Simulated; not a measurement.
# S2PtRb2, a composed functional: a self-consistent calculation at fixed positions

Program: an electronic-structure code (development build), plane waves with its own PAW datasets. The cell matches entry 1534324 of the Crystallography Open Database, at 1.044 times its volume per atom.

## Input

Lengths are in Å, energies in eV and positions fractional. Keys for the starting density, mixing and convergence are left out.

```yaml
crystal:
  lattice:
    - [-5.00588626, 3.717644, 1.84614245]
    - [5.00588626, -3.717644, 1.84614245]
    - [5.00588626, 3.717644, -1.84614245]
  atoms:
    - { symbol: S, position: [0.705, 0.5, 0.205] }
    - { symbol: S, position: [0.295, 0.5, 0.795] }
    - { symbol: Pt, position: [0.0, 0.0, 0.0] }
    - { symbol: Rb, position: [0.5, 0.185, 0.685] }
    - { symbol: Rb, position: [0.5, 0.815, 0.315] }
kpoints:
  mp_grid: { grid: [5, 5, 3], shift: [0.5, 0.0, 0.0] }
magnetization:
  spin_polarized: false
scf:
  occupations: { method: fermi_dirac }
  lower_state_search: "off"
hamiltonian:
  pseudopotentials: { kind: paw }
  xc: { exchange: { b88: 0.34, rpw86: 0.66 }, correlation: pbe }
basis:
  ecutwfc: 420
```

## Result

- Free energy: -21010.0233 eV per cell, -4202.0047 eV per atom (its zero depends on the PAW datasets)
- Energy extrapolated to zero smearing: -21010.0229 eV per cell
- Valence electrons: 48
- k-points at the start of the run: 38
- Spin: not polarised

Electrons near each atom are the smooth valence density's integral over a sphere (radii in Å: S 1.32, Pt 1.40, Rb 1.40). The spheres may overlap, only waves up to 11 Å⁻¹ are summed, and the values aren't ionic charges.

| Atom | Electrons |
|---|---|
| S 1 | 5.41 |
| S 2 | 5.41 |
| Pt 3 | 17.07 |
| Rb 4 | 7.47 |
| Rb 5 | 7.47 |

Long-wave Fourier components of the smooth valence density, as its integral over the cell times exp(-iG·r), in electrons:

| h k l | d, Å | Re | Im |
|---|---|---|---|
| 0 0 1 | 5.969 | 12.9 | 0.00 |
| 1 -1 0 | 5.969 | 12.9 | 0.00 |
| 1 -1 -1 | 5.006 | 15.1 | 0.00 |
| 1 -1 1 | 3.718 | 17.1 | 0.00 |
| 0 1 0 | 3.464 | 9.44 | 0.00 |
| 1 0 -1 | 3.464 | 9.44 | 0.00 |
| 0 1 -1 | 3.307 | 0.84 | 0.00 |
| 1 0 0 | 3.307 | 0.84 | 0.00 |
| 1 -1 -2 | 3.045 | 20.2 | 0.00 |
| 2 -2 -1 | 3.045 | 20.2 | 0.00 |
| 0 0 2 | 2.985 | 0.65 | 0.00 |
| 2 -2 0 | 2.985 | 0.65 | 0.00 |
| 0 1 1 | 2.759 | 13.9 | 0.00 |
| 1 0 -2 | 2.759 | 13.9 | 0.00 |

This state isn't known to be the ground state.
